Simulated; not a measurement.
# Na4Mg2Pb2, r2SCAN with spin-orbit coupling: a self-consistent calculation at fixed positions

Program: an electronic-structure code (development build), plane waves with its own PAW datasets. The cell is strained, with displaced atoms. It was generated, and needn't be a real material.

## Input

Lengths are in Å, energies in eV and positions fractional. Keys for the starting density, mixing and convergence are left out.

```yaml
crystal:
  lattice:
    - [5.133582, 0.064847, -0.013444]
    - [-2.510631, 4.404318, 0.139067]
    - [-0.02676, 0.304171, 10.074622]
  atoms:
    - { symbol: Na, position: [0.302215, 0.67816, 0.611803] }
    - { symbol: Na, position: [0.706994, 0.333357, 0.086959] }
    - { symbol: Na, position: [0.249903, 0.652771, 0.902285] }
    - { symbol: Na, position: [0.663447, 0.280146, 0.412571] }
    - { symbol: Mg, position: [0.989995, 0.017733, 0.287925] }
    - { symbol: Mg, position: [0.038054, 0.02414, 0.731888] }
    - { symbol: Pb, position: [0.386186, 0.709684, 0.248871] }
    - { symbol: Pb, position: [0.632975, 0.333724, 0.767071] }
kpoints:
  mp_grid: { grid: [4, 4, 2], shift: [0.5, 0.5, 0.5] }
magnetization:
  noncollinear: true
  spin_orbit: true
scf:
  occupations: { method: gaussian, width: 0.0599 }
hamiltonian:
  pseudopotentials: { kind: paw_fr }
  xc: r2scan
basis:
  ecutwfc: 500
```

## Result

- Free energy: -33582.9965 eV per cell, -4197.8746 eV per atom (its zero depends on the PAW datasets)
- Energy extrapolated to zero smearing: -33582.9965 eV per cell
- Valence electrons: 84
- k-points at the start of the run: 16
- Spin: spinor wavefunctions, with every site's spin moment under 0.01 μB

Electrons near each atom are the smooth valence density's integral over a sphere (radii in Å: Na 1.40, Mg 1.40, Pb 1.40). The spheres may overlap, only waves up to 11 Å⁻¹ are summed, and the values aren't ionic charges.

| Atom | Electrons |
|---|---|
| Na 1 | 8.28 |
| Na 2 | 8.25 |
| Na 3 | 8.27 |
| Na 4 | 8.27 |
| Mg 5 | 8.83 |
| Mg 6 | 8.85 |
| Pb 7 | 12.19 |
| Pb 8 | 12.23 |

Long-wave Fourier components of the smooth valence density, as the integral over the cell of the density times exp(-iG·r), in electrons:

| h k l | d, Å | Re | Im |
|---|---|---|---|
| 0 0 1 | 10.061 | -1.36 | 1.66 |
| 0 0 2 | 5.030 | -26.8 | 3.87 |
| 1 0 0 | 4.491 | -7.25 | -1.48 |
| 0 1 0 | 4.430 | -4.47 | -2.05 |
| 1 -1 0 | 4.393 | -14.0 | -0.71 |
| 0 1 1 | 4.147 | -2.62 | -4.17 |
| 1 0 1 | 4.139 | 4.13 | 3.17 |
| 1 -1 -1 | 4.079 | -12.8 | -2.31 |
| 1 0 -1 | 4.064 | -4.47 | -1.48 |
| 1 -1 1 | 3.974 | 5.08 | -1.63 |
| 0 1 -1 | 3.967 | -9.42 | 4.25 |
| 0 1 2 | 3.428 | -8.10 | -0.12 |
| 1 0 2 | 3.392 | -5.88 | 4.39 |
| 1 -1 -2 | 3.368 | -16.6 | -2.87 |

This state isn't known to be the ground state.
